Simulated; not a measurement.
# Mo2C3Er2, PBE: a self-consistent calculation at fixed positions

Program: an electronic-structure code (development build), plane waves with its own PAW datasets. The cell is strained, with displaced atoms. It was generated, and needn't be a real material.

## Input

Lengths are in Å, energies in eV and positions fractional. Keys for the starting density, mixing and convergence are left out.

```yaml
crystal:
  lattice:
    - [-0.008344, 3.363079, -0.060682]
    - [5.892489, -1.696113, 0.018237]
    - [2.095411, 0.091176, -5.362822]
  atoms:
    - { symbol: Mo, position: [0.097123, 0.26266, 0.672273], spin: 2.0 }
    - { symbol: Mo, position: [0.794464, 0.704639, 0.337956], spin: -2.0 }
    - { symbol: C, position: [0.998355, 0.964141, 0.020781] }
    - { symbol: Er, position: [0.458216, 0.741072, 0.856685], spin: 3.0 }
    - { symbol: Er, position: [0.557154, 0.229989, 0.193589], spin: -3.0 }
    - { symbol: C, position: [0.861698, 0.508003, 0.754793] }
    - { symbol: C, position: [0.221137, 0.502759, 0.258036] }
kpoints:
  mp_grid: { grid: [6, 4, 4], shift: [0.5, 0.0, 0.5] }
magnetization:
  spin_polarized: true
scf:
  occupations: { method: fermi_dirac }
hamiltonian:
  pseudopotentials: { kind: paw }
  xc: pbe
basis:
  ecutwfc: 420
```

## Result

- Free energy: -34839.0583 eV per cell, -4977.0083 eV per atom (its zero depends on the PAW datasets)
- Energy extrapolated to zero smearing: -34838.9477 eV per cell
- Valence electrons: 84
- k-points at the start of the run: 48
- Spin: collinear
- Total spin moment of the cell: about 0.1 μB

Electrons near each atom are the smooth valence density's integral over a sphere (radii in Å: Mo 1.40, C 1.06, Er 1.40). The spheres may overlap, only waves up to 11 Å⁻¹ are summed, and the values aren't ionic charges. The spin moments are the program's own, from other spheres that don't overlap.

| Atom | Electrons | Spin moment, μB |
|---|---|---|
| Mo 1 | 12.67 | 0.00 |
| Mo 2 | 12.92 | 0.00 |
| C 3 | 3.90 | 0.00 |
| Er 4 | 20.24 | 2.72 |
| Er 5 | 20.04 | -2.69 |
| C 6 | 3.74 | 0.00 |
| C 7 | 3.85 | 0.00 |

Long-wave Fourier components of the smooth valence density, as its integral over the cell times exp(-iG·r), in electrons:

| h k l | d, Å | Re | Im |
|---|---|---|---|
| 0 1 0 | 5.479 | -6.38 | 0.71 |
| 0 0 1 | 5.356 | 10.3 | -2.97 |
| 0 1 1 | 4.810 | -7.39 | 3.91 |
| 0 1 -1 | 3.277 | 16.1 | 5.92 |
| 1 -1 0 | 3.230 | 1.47 | 4.11 |
| 1 0 0 | 3.198 | -15.0 | 4.11 |
| 1 0 1 | 2.934 | -1.38 | 4.01 |
| 0 2 1 | 2.909 | -11.0 | 0.70 |
| 1 -1 -1 | 2.860 | 20.5 | 2.06 |
| 0 1 2 | 2.853 | -27.9 | 4.40 |
| 0 2 0 | 2.740 | -33.0 | -6.85 |
| 1 -1 1 | 2.680 | -32.3 | 3.26 |
| 0 0 2 | 2.678 | -22.1 | 4.46 |
| 1 0 -1 | 2.590 | -25.5 | -7.28 |

This state isn't known to be the ground state. An open f shell has many self-consistent states, and a run often ends in a higher one.
